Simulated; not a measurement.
# Ga2H2Sr, a composed functional: a self-consistent calculation at fixed positions

Program: an electronic-structure code (development build), plane waves with its own PAW datasets. The cell is disordered. It was generated, and needn't be a real material.

## Input

Lengths are in Å, energies in eV and positions fractional. Keys for the starting density, mixing and convergence are left out.

```yaml
crystal:
  lattice:
    - [4.378419, -0.084132, -0.492598]
    - [-0.668609, 4.086214, 0.358347]
    - [-0.213303, 0.219088, 4.941924]
  atoms:
    - { symbol: Ga, position: [0.220021, 0.555803, 0.930308] }
    - { symbol: Ga, position: [0.641244, 0.211391, 0.857408] }
    - { symbol: H, position: [0.305672, 0.180188, 0.228085] }
    - { symbol: H, position: [0.16656, 0.038031, 0.838897] }
    - { symbol: Sr, position: [0.828758, 0.713998, 0.357881] }
kpoints:
  mp_grid: { grid: [4, 5, 4], shift: [0.5, 0.0, 0.5] }
magnetization:
  spin_polarized: false
scf:
  occupations: { method: fermi_dirac }
  lower_state_search: "off"
hamiltonian:
  pseudopotentials: { kind: paw }
  xc: { exchange: { rpbe: 0.32, pbe: 0.68 }, correlation: pbesol }
basis:
  ecutwfc: 420
```

## Result

- Free energy: -11165.7162 eV per cell, -2233.1432 eV per atom (its zero depends on the PAW datasets)
- Energy extrapolated to zero smearing: -11165.6781 eV per cell
- Valence electrons: 38
- k-points at the start of the run: 40
- Spin: not polarised

Electrons near each atom are the smooth valence density's integral over a sphere (radii in Å: Ga 1.40, H 0.66, Sr 1.40). The spheres may overlap, only waves up to 11 Å⁻¹ are summed, and the values aren't ionic charges.

| Atom | Electrons |
|---|---|
| Ga 1 | 12.03 |
| Ga 2 | 11.94 |
| H 3 | 0.57 |
| H 4 | 0.58 |
| Sr 5 | 8.09 |

Long-wave Fourier components of the smooth valence density, as its integral over the cell times exp(-iG·r), in electrons:

| h k l | d, Å | Re | Im |
|---|---|---|---|
| 0 0 1 | 4.861 | 13.2 | 7.80 |
| 1 0 0 | 4.290 | -1.54 | 1.98 |
| 0 1 0 | 4.057 | -7.54 | -1.46 |
| 1 0 -1 | 3.453 | -5.24 | -1.89 |
| 0 1 1 | 3.299 | 3.60 | -6.90 |
| 1 -1 0 | 3.236 | -8.59 | -0.29 |
| 1 0 1 | 3.023 | -1.95 | -11.5 |
| 1 -1 -1 | 2.964 | -8.44 | 17.3 |
| 0 1 -1 | 2.958 | -13.7 | -4.65 |
| 1 1 0 | 2.724 | 2.05 | 15.7 |
| 1 -1 1 | 2.486 | -11.9 | -4.24 |
| 0 0 2 | 2.431 | 1.78 | 17.6 |
| 1 1 -1 | 2.387 | 13.3 | 2.65 |
| 1 1 1 | 2.366 | -0.90 | 17.4 |

This state isn't known to be the ground state.
